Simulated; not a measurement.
# Ag2, r2SCAN: a self-consistent calculation at fixed positions

Program: an electronic-structure code (development build), plane waves with its own PAW datasets. The cell is a known structure type with other elements put in, at an estimated volume. It was generated, and needn't be a real material.

## Input

Lengths are in Å, energies in eV and positions fractional. Keys for the starting density, mixing and convergence are left out.

```yaml
crystal:
  lattice:
    - [2.948441, 0.0, 0.0]
    - [-1.474221, 2.553427, 0.0]
    - [0.0, 0.0, 5.473364]
  atoms:
    - { symbol: Ag, position: [0.33333, 0.66667, 0.25] }
    - { symbol: Ag, position: [0.66666, 0.33333, 0.75] }
kpoints:
  mp_grid: { grid: [7, 7, 4], shift: [0.0, 0.0, 0.0] }
magnetization:
  spin_polarized: false
scf:
  occupations: { method: methfessel_paxton, width: 0.0633 }
  lower_state_search: "off"
hamiltonian:
  pseudopotentials: { kind: paw }
  xc: r2scan
basis:
  ecutwfc: 500
```

## Result

- Free energy: -15207.5748 eV per cell, -7603.7874 eV per atom (its zero depends on the PAW datasets)
- Energy extrapolated to zero smearing: -15207.5745 eV per cell
- Valence electrons: 38
- k-points at the start of the run: 24
- Spin: not polarised

Electrons near each atom are the smooth valence density's integral over a sphere (radii in Å: Ag 1.40). The spheres may overlap, only waves up to 11 Å⁻¹ are summed, and the values aren't ionic charges.

| Atom | Electrons |
|---|---|
| Ag 1 | 17.95 |
| Ag 2 | 17.95 |

Long-wave Fourier components of the smooth valence density, as its integral over the cell times exp(-iG·r), in electrons:

| h k l | d, Å | Re | Im |
|---|---|---|---|
| 0 0 2 | 2.737 | -23.5 | 0.00 |
| 1 -1 0 | 2.553 | -11.1 | 0.00 |
| 0 1 0 | 2.553 | -11.1 | 0.00 |
| 1 0 0 | 2.553 | -11.1 | 0.00 |
| 0 1 1 | 2.314 | 17.4 | 0.00 |
| 0 1 -1 | 2.314 | -17.4 | 0.00 |
| 1 0 1 | 2.314 | -17.4 | 0.00 |
| 1 0 -1 | 2.314 | 17.4 | 0.00 |
| 1 -1 1 | 2.314 | 17.4 | 0.00 |
| 1 -1 -1 | 2.314 | -17.4 | 0.00 |
| 1 -1 2 | 1.867 | 7.62 | 0.00 |
| 1 -1 -2 | 1.867 | 7.62 | 0.00 |
| 0 1 2 | 1.867 | 7.62 | 0.00 |
| 0 1 -2 | 1.867 | 7.62 | 0.00 |

This state isn't known to be the ground state.
